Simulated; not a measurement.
# Pd3CsSe2, a composed functional: a self-consistent calculation at fixed positions

Program: an electronic-structure code (development build), plane waves with its own PAW datasets. The cell is a known structure type with other elements put in, then strained and with its atoms displaced. It was generated, and needn't be a real material.

## Input

Lengths are in Å, energies in eV and positions fractional. Keys for the starting density, mixing and convergence are left out.

```yaml
crystal:
  lattice:
    - [6.010805, -0.000464, 0.002404]
    - [-3.005805, 5.204164, -0.001535]
    - [0.002054, -0.000329, 5.141255]
  atoms:
    - { symbol: Pd, position: [0.560726, 0.072084, 0.982966] }
    - { symbol: Pd, position: [0.981959, 0.453811, 0.021002] }
    - { symbol: Pd, position: [0.493864, 0.469421, 0.976582] }
    - { symbol: Cs, position: [0.990459, 0.992847, 0.538546] }
    - { symbol: Se, position: [0.679782, 0.343754, 0.346744] }
    - { symbol: Se, position: [0.358932, 0.694974, 0.68357] }
kpoints:
  mp_grid: { grid: [4, 4, 4], shift: [0.0, 0.0, 0.5] }
magnetization:
  spin_polarized: false
scf:
  occupations: { method: fermi_dirac, width: 0.0973 }
  lower_state_search: "off"
hamiltonian:
  pseudopotentials: { kind: paw }
  xc: { exchange: r2scan, correlation: pbe }
basis:
  ecutwfc: 500
```

## Result

- Free energy: -37597.6021 eV per cell, -6266.2670 eV per atom (its zero depends on the PAW datasets)
- Energy extrapolated to zero smearing: -37597.5236 eV per cell
- Valence electrons: 95
- k-points at the start of the run: 32
- Spin: not polarised

Electrons near each atom are the smooth valence density's integral over a sphere (radii in Å: Pd 1.40, Cs 1.40, Se 1.40). The spheres may overlap, only waves up to 11 Å⁻¹ are summed, and the values aren't ionic charges.

| Atom | Electrons |
|---|---|
| Pd 1 | 17.38 |
| Pd 2 | 17.33 |
| Pd 3 | 17.24 |
| Cs 4 | 6.71 |
| Se 5 | 15.26 |
| Se 6 | 15.11 |

Long-wave Fourier components of the smooth valence density, as its integral over the cell times exp(-iG·r), in electrons:

| h k l | d, Å | Re | Im |
|---|---|---|---|
| 1 -1 0 | 5.205 | -23.6 | -0.62 |
| 1 0 0 | 5.205 | -23.1 | 9.03 |
| 0 1 0 | 5.204 | -22.5 | -12.3 |
| 0 0 1 | 5.141 | 26.4 | 4.61 |
| 1 -1 1 | 3.659 | -28.4 | 3.63 |
| 1 0 1 | 3.659 | 7.04 | -3.52 |
| 0 1 -1 | 3.658 | 6.13 | -15.0 |
| 0 1 1 | 3.657 | -30.5 | -7.39 |
| 1 -1 -1 | 3.656 | 6.28 | -1.66 |
| 1 0 -1 | 3.656 | -27.5 | 10.1 |
| 2 -1 0 | 3.005 | 12.4 | -3.94 |
| 1 -2 0 | 3.005 | 13.8 | -4.60 |
| 1 1 0 | 3.005 | 16.8 | 1.78 |
| 2 -2 0 | 2.603 | 22.5 | -5.13 |

This state isn't known to be the ground state.
